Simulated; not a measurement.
# La3Se4V2O2Os2Si2, a composed functional: a self-consistent calculation at fixed positions

Program: an electronic-structure code (development build), plane waves with its own PAW datasets. The cell is a stack of two films. It was generated, and needn't be a real material.

## Input

Lengths are in Å, energies in eV and positions fractional. Keys for the starting density, mixing and convergence are left out.

```yaml
crystal:
  lattice:
    - [6.29966, -0.0138, 0.140347]
    - [1.442189, -3.888155, 0.003523]
    - [0.307591, 0.098325, 13.017493]
  atoms:
    - { symbol: La, position: [0.707505, 0.402175, 0.088123] }
    - { symbol: La, position: [0.801939, 0.818703, 0.332906] }
    - { symbol: Se, position: [0.169578, 0.650629, 0.080369] }
    - { symbol: Se, position: [0.388923, 0.58044, 0.339399] }
    - { symbol: Se, position: [0.521096, 0.931692, 0.547097] }
    - { symbol: Se, position: [0.995868, 0.265747, 0.514895] }
    - { symbol: V, position: [0.246201, 0.093029, 0.214476] }
    - { symbol: V, position: [0.238421, 0.62682, 0.534086] }
    - { symbol: O, position: [0.561856, 0.937784, 0.167697] }
    - { symbol: O, position: [0.90794, 0.251114, 0.257274] }
    - { symbol: Os, position: [0.502248, 0.806267, 0.738918] }
    - { symbol: Os, position: [0.6823, 0.233394, 0.875681] }
    - { symbol: Si, position: [0.446256, 0.852657, 0.918876] }
    - { symbol: Si, position: [0.739402, 0.248213, 0.703503] }
    - { symbol: La, position: [0.143618, 0.521546, 0.822864] }
kpoints:
  mp_grid: { grid: [3, 5, 2], shift: [0.0, 0.5, 0.5] }
magnetization:
  spin_polarized: false
scf:
  occupations: { method: fermi_dirac, width: 0.0564 }
  lower_state_search: "off"
hamiltonian:
  pseudopotentials: { kind: paw }
  xc: { exchange: r2scan, correlation: pbesol }
basis:
  ecutwfc: 500
```

## Result

- Free energy: -71856.0725 eV per cell, -4790.4048 eV per atom (its zero depends on the PAW datasets)
- Energy extrapolated to zero smearing: -71855.9980 eV per cell
- Valence electrons: 175
- k-points at the start of the run: 15
- Spin: not polarised

Electrons near each atom are the smooth valence density's integral over a sphere (radii in Å: La 1.40, Se 1.40, V 1.40, O 0.95, Os 1.40, Si 1.40). The spheres may overlap, only waves up to 11 Å⁻¹ are summed, and the values aren't ionic charges.

| Atom | Electrons |
|---|---|
| La 1 | 8.22 |
| La 2 | 8.14 |
| Se 3 | 15.08 |
| Se 4 | 15.16 |
| Se 5 | 15.16 |
| Se 6 | 15.12 |
| V 7 | 12.12 |
| V 8 | 11.89 |
| O 9 | 5.74 |
| O 10 | 5.75 |
| Os 11 | 14.99 |
| Os 12 | 14.97 |
| Si 13 | 3.63 |
| Si 14 | 3.61 |
| La 15 | 8.16 |

Long-wave Fourier components of the smooth valence density, as its integral over the cell times exp(-iG·r), in electrons:

| h k l | d, Å | Re | Im |
|---|---|---|---|
| 0 0 1 | 13.006 | -11.7 | -8.74 |
| 0 0 2 | 6.503 | -0.94 | -4.59 |
| 1 0 0 | 5.896 | -20.3 | -13.2 |
| 1 0 1 | 5.470 | -11.6 | -4.45 |
| 1 0 -1 | 5.276 | 14.6 | 20.7 |
| 1 0 2 | 4.477 | 2.09 | -8.26 |
| 0 0 3 | 4.335 | -30.9 | 8.62 |
| 1 0 -2 | 4.267 | 28.2 | 0.00 |
| 1 1 0 | 3.938 | 8.44 | -9.20 |
| 0 1 0 | 3.885 | -3.92 | 9.09 |
| 1 1 1 | 3.787 | 11.4 | 10.8 |
| 1 1 -1 | 3.752 | 10.5 | 21.7 |
| 0 1 -1 | 3.738 | -5.37 | -8.78 |
| 0 1 1 | 3.707 | -5.30 | -1.86 |

This state isn't known to be the ground state.
